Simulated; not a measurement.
# Mn3O8Cd2, r2SCAN: a self-consistent calculation at fixed positions

Program: an electronic-structure code (development build), plane waves with its own PAW datasets. The cell is a slab in vacuum. It was generated, and needn't be a real material.

## Input

Lengths are in Å, energies in eV and positions fractional. Keys for the starting density, mixing and convergence are left out.

```yaml
crystal:
  lattice:
    - [5.004544, 0.0, 0.0]
    - [-1.742191, 5.85365, 0.0]
    - [0.0, 0.0, 15.609533]
  atoms:
    - { symbol: Mn, position: [0.104734, 0.366097, 0.248219] }
    - { symbol: Mn, position: [0.03449, 0.129485, 0.079022] }
    - { symbol: O, position: [0.199908, 0.118844, 0.188975] }
    - { symbol: O, position: [0.943911, 0.369145, 0.13525] }
    - { symbol: Mn, position: [0.594309, 0.227377, 0.16935] }
    - { symbol: O, position: [0.752579, 0.216041, 0.272905] }
    - { symbol: O, position: [0.531575, 0.510956, 0.209034] }
    - { symbol: O, position: [0.422515, 0.23831, 0.046731] }
    - { symbol: O, position: [0.694386, 0.989937, 0.117582] }
    - { symbol: Cd, position: [0.405405, 0.65847, 0.063176] }
    - { symbol: Cd, position: [0.80652, 0.786606, 0.260007] }
    - { symbol: O, position: [0.112233, 0.86971, 0.036637] }
    - { symbol: O, position: [0.101839, 0.604692, 0.29903] }
kpoints:
  mp_grid: { grid: [4, 3, 1], shift: [0.0, 0.5, 0.0] }
magnetization:
  spin_polarized: false
scf:
  occupations: { method: fermi_dirac, width: 0.1049 }
  lower_state_search: "off"
hamiltonian:
  pseudopotentials: { kind: paw }
  xc: r2scan
basis:
  ecutwfc: 500
```

## Result

- Free energy: -32786.9689 eV per cell, -2522.0745 eV per atom (its zero depends on the PAW datasets)
- Energy extrapolated to zero smearing: -32786.6663 eV per cell
- Valence electrons: 133
- k-points at the start of the run: 7
- Spin: not polarised

Electrons near each atom are the smooth valence density's integral over a sphere (radii in Å: Mn 1.40, O 0.95, Cd 1.40). The spheres may overlap, only waves up to 11 Å⁻¹ are summed, and the values aren't ionic charges.

| Atom | Electrons |
|---|---|
| Mn 1 | 16.05 |
| Mn 2 | 15.83 |
| O 3 | 5.72 |
| O 4 | 5.77 |
| Mn 5 | 16.09 |
| O 6 | 5.70 |
| O 7 | 5.68 |
| O 8 | 5.53 |
| O 9 | 5.75 |
| Cd 10 | 18.43 |
| Cd 11 | 18.64 |
| O 12 | 5.53 |
| O 13 | 5.68 |

Long-wave Fourier components of the smooth valence density, as its integral over the cell times exp(-iG·r), in electrons:

| h k l | d, Å | Re | Im |
|---|---|---|---|
| 0 0 1 | 15.610 | 58.0 | -96.1 |
| 0 0 2 | 7.805 | -28.7 | -53.9 |
| 0 1 0 | 5.854 | -2.16 | -11.4 |
| 0 1 1 | 5.481 | -5.01 | -2.30 |
| 0 1 -1 | 5.481 | 18.6 | -13.0 |
| 0 0 3 | 5.203 | -5.01 | 0.88 |
| 1 0 0 | 4.797 | 7.02 | 1.88 |
| 0 1 2 | 4.683 | -6.96 | 1.49 |
| 0 1 -2 | 4.683 | 28.7 | 16.2 |
| 1 0 1 | 4.585 | 3.01 | -20.5 |
| 1 0 -1 | 4.585 | -18.6 | -1.16 |
| 1 -1 0 | 4.372 | 12.2 | 18.9 |
| 1 -1 1 | 4.210 | 19.3 | 2.79 |
| 1 -1 -1 | 4.210 | -5.07 | 18.4 |

This state isn't known to be the ground state.
